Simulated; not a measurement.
# K4Pd2P4, r2SCAN50: a self-consistent calculation at fixed positions

Program: an electronic-structure code (development build), plane waves with its own PAW datasets. The cell is a known structure type with other elements put in, at an estimated volume. It was generated, and needn't be a real material.

## Input

Lengths are in Å, energies in eV and positions fractional. Keys for the starting density, mixing and convergence are left out.

```yaml
crystal:
  lattice:
    - [6.443475, 0.0, 0.0]
    - [3.221737, -6.8383, 0.0]
    - [0.0, 0.0, -5.655828]
  atoms:
    - { symbol: K, position: [0.78674, 0.42652, 0.75] }
    - { symbol: K, position: [0.21326, 0.57348, 0.25] }
    - { symbol: K, position: [0.41364, 0.17272, 0.75] }
    - { symbol: K, position: [0.58636, 0.82728, 0.25] }
    - { symbol: Pd, position: [0.0, 0.0, 0.0] }
    - { symbol: Pd, position: [0.0, 0.0, 0.5] }
    - { symbol: P, position: [0.27219, 0.79576, 0.75] }
    - { symbol: P, position: [0.72781, 0.20424, 0.25] }
    - { symbol: P, position: [0.06795, 0.20424, 0.25] }
    - { symbol: P, position: [0.93205, 0.79576, 0.75] }
kpoints:
  mp_grid: { grid: [2, 2, 2], shift: [0, 0, 0] }
magnetization:
  spin_polarized: false
scf:
  occupations: { method: fermi_dirac }
hamiltonian:
  pseudopotentials: { kind: paw }
  xc: r2scan50
basis:
  ecutwfc: 500
```

## Result

The hybrid ran on the mesh above. Its free energy and density were then corrected to a 3×3×3 mesh, by adding the change that an r2SCAN run showed between the two meshes.

- Free energy: -23177.8366 eV per cell, -2317.7837 eV per atom (its zero depends on the PAW datasets)
- Valence electrons: 92
- k-points at the start of the run: 6
- Spin: not polarised

Electrons near each atom are the smooth valence density's integral over a sphere (radii in Å: K 1.40, Pd 1.40, P 1.39). The spheres may overlap, only waves up to 11 Å⁻¹ are summed, and the values aren't ionic charges.

| Atom | Electrons |
|---|---|
| K 1 | 7.85 |
| K 2 | 7.85 |
| K 3 | 7.82 |
| K 4 | 7.82 |
| Pd 5 | 17.98 |
| Pd 6 | 17.98 |
| P 7 | 4.93 |
| P 8 | 4.93 |
| P 9 | 4.93 |
| P 10 | 4.93 |

Long-wave Fourier components of the smooth valence density, as its integral over the cell times exp(-iG·r), in electrons:

| h k l | d, Å | Re | Im |
|---|---|---|---|
| 0 1 0 | 6.838 | 31.1 | 0.00 |
| 1 0 0 | 5.829 | 28.7 | 0.00 |
| 1 1 0 | 5.829 | 28.7 | 0.00 |
| 0 1 1 | 4.358 | 5.12 | 0.00 |
| 0 1 -1 | 4.358 | -5.12 | 0.00 |
| 1 0 1 | 4.059 | -2.50 | 0.00 |
| 1 0 -1 | 4.059 | 2.50 | 0.00 |
| 1 1 1 | 4.059 | 2.50 | 0.00 |
| 1 1 -1 | 4.059 | -2.50 | 0.00 |
| 1 2 0 | 3.722 | 18.2 | 0.00 |
| 1 -1 0 | 3.722 | 18.2 | 0.00 |
| 0 2 0 | 3.419 | 18.4 | 0.00 |
| 2 1 0 | 3.222 | 41.1 | 0.00 |
| 1 2 1 | 3.109 | -21.7 | 0.00 |

This state isn't known to be the ground state.
